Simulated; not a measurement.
# CoO6Ba2Ce, r2SCAN: a self-consistent calculation at fixed positions

Program: an electronic-structure code (development build), plane waves with its own PAW datasets. The cell is a known structure type with other elements put in, at an estimated volume. It was generated, and needn't be a real material.

## Input

Lengths are in Å, energies in eV and positions fractional. Keys for the starting density, mixing and convergence are left out.

```yaml
crystal:
  lattice:
    - [0.0, 5.981513, 0.0]
    - [5.981513, 0.0, 0.0]
    - [2.990756, 2.990756, -4.238909]
  atoms:
    - { symbol: Co, position: [0.5, 0.5, 0.0] }
    - { symbol: O, position: [0.292, 0.242, 0.0] }
    - { symbol: O, position: [0.242, 0.708, 0.0] }
    - { symbol: O, position: [0.708, 0.758, 0.0] }
    - { symbol: O, position: [0.758, 0.292, 0.0] }
    - { symbol: Ba, position: [0.75, 0.25, 0.5] }
    - { symbol: Ba, position: [0.25, 0.75, 0.5] }
    - { symbol: O, position: [0.271, 0.271, 0.458] }
    - { symbol: O, position: [0.729, 0.729, 0.542] }
    - { symbol: Ce, position: [0.0, 0.0, 0.0] }
kpoints:
  mp_grid: { grid: [4, 4, 4], shift: [0.0, 0.0, 0.0] }
magnetization:
  spin_polarized: true
  magnetic_field: -3.13
scf:
  occupations: { method: fermi_dirac }
hamiltonian:
  pseudopotentials: { kind: paw }
  xc: r2scan
basis:
  ecutwfc: 500
```

## Result

- Free energy: -27072.4718 eV per cell, -2707.2472 eV per atom (its zero depends on the PAW datasets)
- Energy extrapolated to zero smearing: -27072.4667 eV per cell
- Valence electrons: 85
- k-points at the start of the run: 36 (the crystal's symmetry wasn't imposed)
- Spin: collinear
- Total spin moment of the cell: about -1.0 μB

Electrons near each atom are the smooth valence density's integral over a sphere (radii in Å: Co 1.39, O 0.95, Ba 1.40, Ce 1.40). The spheres may overlap, only waves up to 11 Å⁻¹ are summed, and the values aren't ionic charges. The spin moments are the program's own, from other spheres that don't overlap.

| Atom | Electrons | Spin moment, μB |
|---|---|---|
| Co 1 | 17.18 | -0.97 |
| O 2 | 5.63 | 0.01 |
| O 3 | 5.63 | 0.01 |
| O 4 | 5.63 | 0.01 |
| O 5 | 5.63 | 0.01 |
| Ba 6 | 7.36 | 0.00 |
| Ba 7 | 7.36 | 0.00 |
| O 8 | 5.63 | -0.01 |
| O 9 | 5.63 | -0.01 |
| Ce 10 | 9.47 | 0.03 |

Long-wave Fourier components of the smooth valence density, as its integral over the cell times exp(-iG·r), in electrons:

| h k l | d, Å | Re | Im |
|---|---|---|---|
| 0 1 0 | 4.888 | -10.5 | 0.00 |
| 1 0 0 | 4.888 | -10.5 | 0.00 |
| 0 1 1 | 4.888 | -10.5 | 0.00 |
| 1 0 1 | 4.888 | -10.5 | 0.00 |
| 0 0 1 | 4.239 | 21.0 | 0.00 |
| 1 -1 0 | 4.230 | 20.4 | 0.00 |
| 1 1 1 | 4.230 | 20.4 | 0.00 |
| 1 1 0 | 2.994 | 14.5 | 0.00 |
| 1 -1 1 | 2.994 | 14.6 | 0.00 |
| 1 -1 -1 | 2.994 | 14.5 | 0.00 |
| 1 1 2 | 2.994 | 14.6 | 0.00 |
| 0 2 1 | 2.991 | 15.7 | 0.00 |
| 2 0 1 | 2.991 | 15.8 | 0.00 |
| 0 1 -1 | 2.555 | -6.59 | 0.00 |

This state isn't known to be the ground state. An open f shell has many self-consistent states, and a run often ends in a higher one.
